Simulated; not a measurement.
# F12Pt2Mn2, PBE +U: a self-consistent calculation at fixed positions

Program: an electronic-structure code (development build), plane waves with its own PAW datasets. The cell matches entry 1536610 of the Crystallography Open Database, at 0.966 times its volume per atom.

## Input

Lengths are in Å, energies in eV and positions fractional. Keys for the starting density, mixing and convergence are left out.

```yaml
crystal:
  lattice:
    - [5.03109163, 2.90470915, 9.37686753]
    - [-2.51554582, 1.45235458, 4.68843377]
    - [0.0, -2.90469927, 4.68843377]
  atoms:
    - { symbol: F, position: [0.1195, 0.649, 0.872] }
    - { symbol: F, position: [0.6195, 0.649, 0.872] }
    - { symbol: F, position: [0.436, 0.239, 0.649] }
    - { symbol: F, position: [0.936, 0.239, 0.649] }
    - { symbol: F, position: [0.3245, 0.872, 0.239] }
    - { symbol: F, position: [0.8245, 0.872, 0.239] }
    - { symbol: F, position: [0.3805, 0.351, 0.128] }
    - { symbol: F, position: [0.8805, 0.351, 0.128] }
    - { symbol: F, position: [0.064, 0.761, 0.351] }
    - { symbol: F, position: [0.564, 0.761, 0.351] }
    - { symbol: F, position: [0.1755, 0.128, 0.761] }
    - { symbol: F, position: [0.6755, 0.128, 0.761] }
    - { symbol: Pt, position: [0.0, 0.0, 0.0] }
    - { symbol: Pt, position: [0.5, 0.0, 0.0] }
    - { symbol: Mn, position: [0.25, 0.5, 0.5] }
    - { symbol: Mn, position: [0.75, 0.5, 0.5] }
kpoints:
  mp_grid: { grid: [2, 4, 4], shift: [0.0, 0.0, 0.0] }
magnetization:
  spin_polarized: true
scf:
  occupations: { method: gaussian, width: 0.0947 }
hamiltonian:
  pseudopotentials: { kind: paw }
  xc: pbe
  hubbard:
    projectors: all-electron-ortho-atomic
    sites: [{ species: Mn, l: d, u_eff: 5.65 }]
basis:
  ecutwfc: 420
```

## Result

- Free energy: -42535.5981 eV per cell, -2658.4749 eV per atom (its zero depends on the PAW datasets)
- Energy extrapolated to zero smearing: -42535.5981 eV per cell
- Valence electrons: 150
- k-points at the start of the run: 20 (the crystal's symmetry wasn't imposed)
- Spin: collinear
- Total spin moment of the cell: about 0.0 μB

Electrons near each atom are the smooth valence density's integral over a sphere (radii in Å: F 0.96, Pt 1.40, Mn 1.40). The spheres may overlap, only waves up to 11 Å⁻¹ are summed, and the values aren't ionic charges. The spin moments are the program's own, from other spheres that don't overlap.

| Atom | Electrons | Spin moment, μB |
|---|---|---|
| F 1 | 6.80 | -0.01 |
| F 2 | 6.80 | 0.01 |
| F 3 | 6.80 | -0.01 |
| F 4 | 6.80 | 0.01 |
| F 5 | 6.80 | -0.01 |
| F 6 | 6.80 | 0.01 |
| F 7 | 6.80 | -0.01 |
| F 8 | 6.80 | 0.01 |
| F 9 | 6.80 | -0.01 |
| F 10 | 6.80 | 0.01 |
| F 11 | 6.80 | -0.01 |
| F 12 | 6.80 | 0.01 |
| Pt 13 | 18.23 | 0.00 |
| Pt 14 | 18.23 | 0.00 |
| Mn 15 | 14.43 | -4.13 |
| Mn 16 | 14.43 | 4.13 |

Long-wave Fourier components of the smooth valence density, as its integral over the cell times exp(-iG·r), in electrons:

| h k l | d, Å | Re | Im |
|---|---|---|---|
| 2 1 1 | 4.688 | 8.11 | 0.00 |
| 0 1 0 | 4.162 | 6.86 | 0.00 |
| 2 0 0 | 4.162 | 6.86 | 0.00 |
| 0 0 1 | 4.162 | 6.86 | 0.00 |
| 2 1 0 | 3.704 | 60.2 | 0.00 |
| 0 1 1 | 3.704 | 60.2 | 0.00 |
| 2 0 1 | 3.704 | 60.2 | 0.00 |
| 2 2 1 | 2.736 | 28.2 | 0.00 |
| 4 1 1 | 2.736 | 28.2 | 0.00 |
| 2 1 2 | 2.736 | 28.2 | 0.00 |
| 0 1 -1 | 2.515 | 9.91 | 0.00 |
| 2 0 -1 | 2.515 | 9.91 | 0.00 |
| 2 -1 0 | 2.515 | 9.91 | 0.00 |
| 4 2 1 | 2.363 | -3.06 | 0.00 |

This state isn't known to be the ground state.
